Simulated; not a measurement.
# V2Sb2, ωPBEh: a self-consistent calculation at fixed positions

Program: an electronic-structure code (development build), plane waves with its own PAW datasets. The cell is a known structure type with other elements put in, at an estimated volume. It was generated, and needn't be a real material.

## Input

Lengths are in Å, energies in eV and positions fractional. Keys for the starting density, mixing and convergence are left out.

```yaml
crystal:
  lattice:
    - [1.764824, 3.056764, 0.0]
    - [-1.764824, 3.056764, 0.0]
    - [0.0, 0.0, 6.903903]
  atoms:
    - { symbol: V, position: [0.0, 0.0, 0.0] }
    - { symbol: V, position: [0.0, 0.0, 0.5] }
    - { symbol: Sb, position: [0.33333, 0.33334, 0.25] }
    - { symbol: Sb, position: [0.66666, 0.66667, 0.75] }
kpoints:
  mp_grid: { grid: [4, 4, 2], shift: [0, 0, 0] }
magnetization:
  spin_polarized: false
scf:
  occupations: { method: fermi_dirac }
hamiltonian:
  pseudopotentials: { kind: paw }
  xc: wpbeh
basis:
  ecutwfc: 420
```

## Result

The hybrid ran on the mesh above. Its free energy and density were then corrected to a 6×6×3 mesh, by adding the change that a PBE run showed between the two meshes.

- Free energy: -18794.2875 eV per cell, -4698.5719 eV per atom (its zero depends on the PAW datasets)
- Valence electrons: 56
- k-points at the start of the run: 8
- Spin: not polarised

Electrons near each atom are the smooth valence density's integral over a sphere (radii in Å: V 1.40, Sb 1.40). The spheres may overlap, only waves up to 11 Å⁻¹ are summed, and the values aren't ionic charges.

| Atom | Electrons |
|---|---|
| V 1 | 12.23 |
| V 2 | 12.23 |
| Sb 3 | 13.39 |
| Sb 4 | 13.39 |

Long-wave Fourier components of the smooth valence density, as its integral over the cell times exp(-iG·r), in electrons:

| h k l | d, Å | Re | Im |
|---|---|---|---|
| 0 0 2 | 3.452 | -1.55 | 0.00 |
| 0 1 0 | 3.057 | 7.84 | 0.00 |
| 1 0 0 | 3.057 | 7.84 | 0.00 |
| 1 1 0 | 3.057 | 7.84 | 0.00 |
| 0 1 1 | 2.795 | -14.4 | 0.00 |
| 0 1 -1 | 2.795 | 14.4 | 0.00 |
| 1 0 1 | 2.795 | -14.4 | 0.00 |
| 1 0 -1 | 2.795 | 14.4 | 0.00 |
| 1 1 1 | 2.795 | 14.4 | 0.00 |
| 1 1 -1 | 2.795 | -14.4 | 0.00 |
| 0 1 2 | 2.288 | 19.8 | 0.00 |
| 0 1 -2 | 2.288 | 19.8 | 0.00 |
| 1 0 2 | 2.288 | 19.8 | 0.00 |
| 1 0 -2 | 2.288 | 19.8 | 0.00 |

This state isn't known to be the ground state.
